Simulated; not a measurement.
# Ir2PrGe2, r2SCAN: a self-consistent calculation at fixed positions

Program: an electronic-structure code (development build), plane waves with its own PAW datasets. The cell is a known structure type with other elements put in, at an estimated volume. It was generated, and needn't be a real material.

## Input

Lengths are in Å, energies in eV and positions fractional. Keys for the starting density, mixing and convergence are left out.

```yaml
crystal:
  lattice:
    - [0.0, 4.29304, 0.0]
    - [4.29304, 0.0, 0.0]
    - [2.14652, 2.14652, -5.046311]
  atoms:
    - { symbol: Ir, position: [0.75, 0.25, 0.5] }
    - { symbol: Ir, position: [0.25, 0.75, 0.5] }
    - { symbol: Pr, position: [0.0, 0.0, 0.0] }
    - { symbol: Ge, position: [0.375, 0.375, 0.25] }
    - { symbol: Ge, position: [0.625, 0.625, 0.75] }
kpoints:
  mp_grid: { grid: [5, 5, 4], shift: [0.0, 0.0, 0.5] }
magnetization:
  spin_polarized: false
scf:
  occupations: { method: cold, width: 0.1337 }
  lower_state_search: standard
hamiltonian:
  pseudopotentials: { kind: paw }
  xc: r2scan
basis:
  ecutwfc: 500
```

## Result

- Free energy: -39454.6144 eV per cell, -7890.9229 eV per atom (its zero depends on the PAW datasets)
- Energy extrapolated to zero smearing: -39454.6050 eV per cell
- Valence electrons: 75
- k-points at the start of the run: 30
- Spin: not polarised

Electrons near each atom are the smooth valence density's integral over a sphere (radii in Å: Ir 1.40, Pr 1.40, Ge 1.40). The spheres may overlap, only waves up to 11 Å⁻¹ are summed, and the values aren't ionic charges.

| Atom | Electrons |
|---|---|
| Ir 1 | 16.10 |
| Ir 2 | 16.10 |
| Pr 3 | 10.38 |
| Ge 4 | 13.45 |
| Ge 5 | 13.45 |

Long-wave Fourier components of the smooth valence density, as the integral over the cell of the density times exp(-iG·r), in electrons:

| h k l | d, Å | Re | Im |
|---|---|---|---|
| 0 0 1 | 5.046 | -18.6 | 0.00 |
| 0 1 0 | 3.950 | -7.96 | 0.00 |
| 0 1 1 | 3.950 | -7.96 | 0.00 |
| 1 0 0 | 3.950 | -7.96 | 0.00 |
| 1 0 1 | 3.950 | -7.96 | 0.00 |
| 1 1 1 | 3.036 | 4.82 | 0.00 |
| 1 -1 0 | 3.036 | 4.82 | 0.00 |
| 0 1 2 | 2.648 | 17.2 | 0.00 |
| 0 1 -1 | 2.648 | 17.2 | 0.00 |
| 1 0 2 | 2.648 | 17.2 | 0.00 |
| 1 0 -1 | 2.648 | 17.2 | 0.00 |
| 1 1 0 | 2.601 | 21.4 | 0.00 |
| 1 1 2 | 2.601 | 21.4 | 0.00 |
| 1 -1 1 | 2.601 | 21.4 | 0.00 |

This state isn't known to be the ground state. Spin polarisation was switched off, and a magnetic state may lie much lower.
